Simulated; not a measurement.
# Ti4C2S2, r2SCAN: a self-consistent calculation at fixed positions

Program: an electronic-structure code (development build), plane waves with its own PAW datasets. The cell is strained, with displaced atoms. It was generated, and needn't be a real material.

## Input

Lengths are in Å, energies in eV and positions fractional. Keys for the starting density, mixing and convergence are left out.

```yaml
crystal:
  lattice:
    - [1.58678, 2.712828, -0.046918]
    - [-1.650766, 2.74977, -0.038719]
    - [-0.028607, -0.17251, 11.224493]
  atoms:
    - { symbol: Ti, position: [0.336056, 0.279749, 0.10778] }
    - { symbol: Ti, position: [0.647194, 0.663958, 0.596846] }
    - { symbol: Ti, position: [0.345407, 0.335251, 0.399738] }
    - { symbol: Ti, position: [0.62752, 0.672995, 0.900296] }
    - { symbol: C, position: [0.054457, 0.999676, 0.004544] }
    - { symbol: C, position: [0.95919, 0.050414, 0.499588] }
    - { symbol: S, position: [0.644748, 0.617895, 0.264921] }
    - { symbol: S, position: [0.32879, 0.336147, 0.747702] }
kpoints:
  mp_grid: { grid: [6, 6, 2], shift: [0.0, 0.0, 0.0] }
magnetization:
  spin_polarized: true
scf:
  occupations: { method: fermi_dirac }
hamiltonian:
  pseudopotentials: { kind: paw }
  xc: r2scan
basis:
  ecutwfc: 500
```

## Result

- Free energy: -12342.5914 eV per cell, -1542.8239 eV per atom (its zero depends on the PAW datasets)
- Energy extrapolated to zero smearing: -12342.5606 eV per cell
- Valence electrons: 68
- k-points at the start of the run: 40
- Spin: collinear, with every site's spin moment under 0.01 μB

Electrons near each atom are the smooth valence density's integral over a sphere (radii in Å: Ti 1.40, C 1.06, S 1.32). The spheres may overlap, only waves up to 11 Å⁻¹ are summed, and the values aren't ionic charges.

| Atom | Electrons |
|---|---|
| Ti 1 | 11.35 |
| Ti 2 | 11.37 |
| Ti 3 | 11.58 |
| Ti 4 | 11.28 |
| C 5 | 4.00 |
| C 6 | 4.01 |
| S 7 | 5.76 |
| S 8 | 5.66 |

Long-wave Fourier components of the smooth valence density, as its integral over the cell times exp(-iG·r), in electrons:

| h k l | d, Å | Re | Im |
|---|---|---|---|
| 0 0 1 | 11.220 | -1.07 | -0.76 |
| 0 0 2 | 5.610 | 9.66 | 0.45 |
| 0 0 3 | 3.740 | -0.39 | 0.20 |
| 0 1 0 | 2.813 | -10.1 | -1.87 |
| 0 0 4 | 2.805 | -13.4 | -0.28 |
| 1 0 0 | 2.756 | -14.4 | -1.55 |
| 0 1 -1 | 2.736 | 13.4 | 0.79 |
| 1 1 0 | 2.730 | -9.47 | -3.22 |
| 0 1 1 | 2.721 | -8.52 | -0.36 |
| 1 0 -1 | 2.689 | 9.03 | -1.54 |
| 1 1 -1 | 2.672 | -10.8 | -3.04 |
| 1 0 1 | 2.664 | -9.02 | -2.30 |
| 1 1 1 | 2.634 | 8.08 | -0.76 |
| 0 1 -2 | 2.526 | 4.31 | 2.36 |

This state isn't known to be the ground state.
